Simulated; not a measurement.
# K2OsBr6, a composed functional: a self-consistent calculation at fixed positions

Program: an electronic-structure code (development build), plane waves with its own PAW datasets. The cell is a known structure type with other elements put in, then strained and with its atoms displaced. It was generated, and needn't be a real material.

## Input

Lengths are in Å, energies in eV and positions fractional. Keys for the starting density, mixing and convergence are left out.

```yaml
crystal:
  lattice:
    - [0.002648, 4.951576, 5.067707]
    - [5.141101, -0.006999, 5.077354]
    - [5.134843, 4.954965, -0.000741]
  atoms:
    - { symbol: K, position: [0.243765, 0.247142, 0.245263] }
    - { symbol: K, position: [0.781151, 0.747396, 0.732233] }
    - { symbol: Os, position: [0.996737, 0.007259, 0.993106] }
    - { symbol: Br, position: [0.763319, 0.228201, 0.252203] }
    - { symbol: Br, position: [0.256611, 0.753358, 0.220993] }
    - { symbol: Br, position: [0.236949, 0.753224, 0.762214] }
    - { symbol: Br, position: [0.755758, 0.222457, 0.777707] }
    - { symbol: Br, position: [0.22955, 0.229569, 0.768078] }
    - { symbol: Br, position: [0.742676, 0.762539, 0.256636] }
kpoints:
  mp_grid: { grid: [3, 3, 3], shift: [0.5, 0.5, 0.5] }
magnetization:
  spin_polarized: false
scf:
  occupations: { method: fermi_dirac }
  lower_state_search: "off"
hamiltonian:
  pseudopotentials: { kind: paw }
  xc: { exchange: r2scan, correlation: pbe }
basis:
  ecutwfc: 500
```

## Result

- Free energy: -31244.2330 eV per cell, -3471.5814 eV per atom (its zero depends on the PAW datasets)
- Energy extrapolated to zero smearing: -31244.0984 eV per cell
- Valence electrons: 76
- k-points at the start of the run: 14
- Spin: not polarised

Electrons near each atom are the smooth valence density's integral over a sphere (radii in Å: K 1.40, Os 1.40, Br 1.40). The spheres may overlap, only waves up to 11 Å⁻¹ are summed, and the values aren't ionic charges.

| Atom | Electrons |
|---|---|
| K 1 | 7.80 |
| K 2 | 7.80 |
| Os 3 | 15.06 |
| Br 4 | 6.19 |
| Br 5 | 6.22 |
| Br 6 | 6.19 |
| Br 7 | 6.33 |
| Br 8 | 6.30 |
| Br 9 | 6.17 |

Long-wave Fourier components of the smooth valence density, as its integral over the cell times exp(-iG·r), in electrons:

| h k l | d, Å | Re | Im |
|---|---|---|---|
| 0 1 0 | 5.844 | 16.6 | -0.34 |
| 0 0 1 | 5.835 | 15.6 | 0.41 |
| 1 1 1 | 5.833 | 14.7 | 0.33 |
| 1 0 0 | 5.830 | 16.5 | 0.18 |
| 0 1 1 | 5.137 | 9.19 | -1.13 |
| 1 1 0 | 5.073 | 9.35 | 0.35 |
| 1 0 1 | 4.957 | 9.23 | 0.90 |
| 1 2 1 | 3.613 | 14.5 | -0.09 |
| 1 0 -1 | 3.606 | 14.1 | -3.88 |
| 1 -1 0 | 3.568 | 14.3 | 1.38 |
| 1 1 2 | 3.566 | 14.5 | 1.18 |
| 0 1 -1 | 3.549 | 14.6 | -2.08 |
| 2 1 1 | 3.542 | 14.2 | -1.21 |
| 0 2 1 | 3.086 | 9.66 | -0.52 |

This state isn't known to be the ground state.
